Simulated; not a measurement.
# Sr2Ni2O4, r2SCAN +U: a self-consistent calculation at fixed positions

Program: an electronic-structure code (development build), plane waves with its own PAW datasets. The cell is strained, with displaced atoms. It was generated, and needn't be a real material.

## Input

Lengths are in Å, energies in eV and positions fractional. Keys for the starting density, mixing and convergence are left out.

```yaml
crystal:
  lattice:
    - [3.618173, 0.006664, -0.071299]
    - [1.793862, -8.402784, -0.059624]
    - [0.077949, -0.011473, -3.947798]
  atoms:
    - { symbol: Sr, position: [0.338254, 0.331621, 0.75824] }
    - { symbol: Sr, position: [0.676307, 0.659359, 0.237018] }
    - { symbol: Ni, position: [0.06985, 0.879954, 0.786448], spin: 2.0 }
    - { symbol: Ni, position: [0.931059, 0.109095, 0.238393], spin: 2.0 }
    - { symbol: O, position: [0.951631, 0.111576, 0.748909] }
    - { symbol: O, position: [0.079421, 0.888843, 0.248116] }
    - { symbol: O, position: [0.172733, 0.631022, 0.743882] }
    - { symbol: O, position: [0.828089, 0.374841, 0.27137] }
kpoints:
  mp_grid: { grid: [5, 2, 5], shift: [0.5, 0.5, 0.0] }
magnetization:
  spin_polarized: true
scf:
  occupations: { method: fermi_dirac }
hamiltonian:
  pseudopotentials: { kind: paw }
  xc: r2scan
  hubbard:
    projectors: all-electron-ortho-atomic
    sites:
      - { species: Ni, l: d, u_eff: 4.08 }
      - { species: O, l: p, u_eff: 5.45 }
basis:
  ecutwfc: 500
```

## Result

- Free energy: -21072.2449 eV per cell, -2634.0306 eV per atom (its zero depends on the PAW datasets)
- Energy extrapolated to zero smearing: -21072.2449 eV per cell
- Valence electrons: 80
- k-points at the start of the run: 25
- Spin: collinear
- Total spin moment of the cell: about 4.0 μB

Electrons near each atom are the smooth valence density's integral over a sphere (radii in Å: Sr 1.40, Ni 1.38, O 0.95). The spheres may overlap, only waves up to 11 Å⁻¹ are summed, and the values aren't ionic charges. The spin moments are the program's own, from other spheres that don't overlap.

| Atom | Electrons | Spin moment, μB |
|---|---|---|
| Sr 1 | 8.06 | 0.00 |
| Sr 2 | 8.08 | 0.00 |
| Ni 3 | 17.70 | 1.68 |
| Ni 4 | 17.67 | 1.69 |
| O 5 | 5.83 | 0.11 |
| O 6 | 5.87 | 0.12 |
| O 7 | 5.71 | 0.08 |
| O 8 | 5.70 | 0.07 |

Long-wave Fourier components of the smooth valence density, as its integral over the cell times exp(-iG·r), in electrons:

| h k l | d, Å | Re | Im |
|---|---|---|---|
| 0 1 0 | 8.406 | 17.4 | 0.77 |
| 0 2 0 | 4.203 | -0.64 | -0.05 |
| 0 0 1 | 3.945 | 4.35 | -0.29 |
| 0 1 1 | 3.580 | -6.32 | 1.58 |
| 0 1 -1 | 3.564 | 13.2 | 2.62 |
| 1 0 0 | 3.538 | 34.7 | -0.74 |
| 1 1 0 | 3.532 | 34.8 | -0.08 |
| 1 -1 0 | 3.044 | 15.4 | -1.66 |
| 1 2 0 | 3.033 | 20.4 | 0.87 |
| 0 2 1 | 2.885 | -15.3 | -1.06 |
| 0 2 -1 | 2.868 | 15.5 | 4.17 |
| 0 3 0 | 2.802 | -3.52 | -1.12 |
| 1 1 1 | 2.685 | -16.5 | 0.53 |
| 1 0 1 | 2.684 | 24.7 | -1.42 |

This state isn't known to be the ground state.
